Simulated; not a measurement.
# Fe2Ti2O6, PBE +U: a self-consistent calculation at fixed positions

Program: an electronic-structure code (development build), plane waves with its own PAW datasets. The cell matches entry 1011033 of the Crystallography Open Database, at 1.003 times its volume per atom.

## Input

Lengths are in Å, energies in eV and positions fractional. Keys for the starting density, mixing and convergence are left out.

```yaml
crystal:
  lattice:
    - [5.52474413, 0.0, 0.0]
    - [3.18227263, 4.51618807, 0.0]
    - [3.18227263, 1.65059738, 4.20373977]
  atoms:
    - { symbol: Fe, position: [0.358, 0.358, 0.358] }
    - { symbol: Fe, position: [0.642, 0.642, 0.642] }
    - { symbol: Ti, position: [0.142, 0.142, 0.142] }
    - { symbol: Ti, position: [0.858, 0.858, 0.858] }
    - { symbol: O, position: [0.555, 0.945, 0.25] }
    - { symbol: O, position: [0.25, 0.555, 0.945] }
    - { symbol: O, position: [0.945, 0.25, 0.555] }
    - { symbol: O, position: [0.445, 0.055, 0.75] }
    - { symbol: O, position: [0.75, 0.445, 0.055] }
    - { symbol: O, position: [0.055, 0.75, 0.445] }
kpoints:
  mp_grid: { grid: [4, 4, 4], shift: [0.5, 0.5, 0.5] }
magnetization:
  spin_polarized: true
scf:
  occupations: { method: gaussian, width: 0.034 }
hamiltonian:
  pseudopotentials: { kind: paw }
  xc: pbe
  hubbard:
    projectors: all-electron-ortho-atomic
    sites: [{ species: Ti, l: d, u_eff: 6.47 }]
basis:
  ecutwfc: 420
```

## Result

- Free energy: -17361.5083 eV per cell, -1736.1508 eV per atom (its zero depends on the PAW datasets)
- Energy extrapolated to zero smearing: -17361.5083 eV per cell
- Valence electrons: 92
- k-points at the start of the run: 32 (the crystal's symmetry wasn't imposed)
- Spin: collinear
- Total spin moment of the cell: about 8.0 μB

Electrons near each atom are the smooth valence density's integral over a sphere (radii in Å: Fe 1.40, Ti 1.40, O 0.95). The spheres may overlap, only waves up to 11 Å⁻¹ are summed, and the values aren't ionic charges. The spin moments are the program's own, from other spheres that don't overlap.

| Atom | Electrons | Spin moment, μB |
|---|---|---|
| Fe 1 | 15.77 | 3.69 |
| Fe 2 | 15.77 | 3.69 |
| Ti 3 | 11.45 | -0.60 |
| Ti 4 | 11.45 | -0.60 |
| O 5 | 5.77 | 0.23 |
| O 6 | 5.78 | 0.23 |
| O 7 | 5.78 | 0.23 |
| O 8 | 5.78 | 0.22 |
| O 9 | 5.77 | 0.23 |
| O 10 | 5.77 | 0.23 |

Long-wave Fourier components of the smooth valence density, as its integral over the cell times exp(-iG·r), in electrons:

| h k l | d, Å | Re | Im |
|---|---|---|---|
| 1 1 1 | 4.679 | 7.40 | 0.00 |
| 1 0 0 | 4.204 | -5.23 | 0.04 |
| 0 1 0 | 4.204 | -5.25 | -0.03 |
| 0 0 1 | 4.204 | -5.26 | -0.01 |
| 0 1 1 | 3.732 | -12.0 | -0.07 |
| 1 0 1 | 3.732 | -12.0 | 0.03 |
| 1 1 0 | 3.732 | -12.0 | 0.05 |
| 1 2 1 | 2.745 | -28.9 | 0.05 |
| 2 1 1 | 2.745 | -28.9 | -0.07 |
| 1 1 2 | 2.745 | -28.8 | 0.03 |
| 1 -1 0 | 2.544 | 21.2 | 0.01 |
| 1 0 -1 | 2.544 | 21.1 | 0.01 |
| 0 1 -1 | 2.544 | 21.1 | 0.00 |
| 1 2 2 | 2.368 | 1.85 | 0.18 |

This state isn't known to be the ground state.
